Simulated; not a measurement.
# PbAu, r2SCAN: a self-consistent calculation at fixed positions

Program: an electronic-structure code (development build), plane waves with its own PAW datasets. The cell is a known structure type with other elements put in, at an estimated volume, with no exact symmetry. It was generated, and needn't be a real material.

## Input

Lengths are in Å, energies in eV and positions fractional. Keys for the starting density, mixing and convergence are left out.

```yaml
crystal:
  lattice:
    - [3.62844939, 0.05915363, -0.00694474]
    - [0.05915363, 3.9269624, 0.00057797]
    - [-0.00694474, 0.00057797, 3.84520439]
  atoms:
    - { symbol: Pb, position: [0.027146, 0.047115, 0.020544] }
    - { symbol: Au, position: [0.488062, 0.592395, 0.490627] }
kpoints:
  mp_grid: { grid: [5, 5, 5], shift: [0.5, 0.5, 0.5] }
magnetization:
  spin_polarized: false
scf:
  occupations: { method: fermi_dirac }
  lower_state_search: "off"
hamiltonian:
  pseudopotentials: { kind: paw }
  xc: r2scan
basis:
  ecutwfc: 500
```

## Result

- Free energy: -25084.1984 eV per cell, -12542.0992 eV per atom (its zero depends on the PAW datasets)
- Energy extrapolated to zero smearing: -25084.1771 eV per cell
- Valence electrons: 33
- k-points at the start of the run: 63
- Spin: not polarised

Electrons near each atom are the smooth valence density's integral over a sphere (radii in Å: Pb 1.40, Au 1.40). The spheres may overlap, only waves up to 11 Å⁻¹ are summed, and the values aren't ionic charges.

| Atom | Electrons |
|---|---|
| Pb 1 | 11.88 |
| Au 2 | 17.73 |

Long-wave Fourier components of the smooth valence density, as its integral over the cell times exp(-iG·r), in electrons:

| h k l | d, Å | Re | Im |
|---|---|---|---|
| 0 1 0 | 3.925 | -2.93 | 5.08 |
| 0 0 1 | 3.845 | -4.88 | -2.03 |
| 1 0 0 | 3.627 | -4.83 | -2.53 |
| 0 1 1 | 2.747 | 15.5 | -8.18 |
| 0 1 -1 | 2.746 | 15.3 | -7.60 |
| 1 1 0 | 2.707 | 15.3 | -8.15 |
| 1 0 -1 | 2.643 | 16.8 | -0.09 |
| 1 0 1 | 2.634 | 16.4 | -0.48 |
| 1 -1 0 | 2.623 | 14.5 | 7.11 |
| 1 1 -1 | 2.216 | -2.18 | 2.74 |
| 1 1 1 | 2.211 | -3.23 | 0.71 |
| 1 -1 -1 | 2.170 | -1.87 | -3.27 |
| 1 -1 1 | 2.164 | -1.13 | -5.26 |
| 0 2 0 | 1.963 | 6.16 | -8.61 |

This state isn't known to be the ground state.
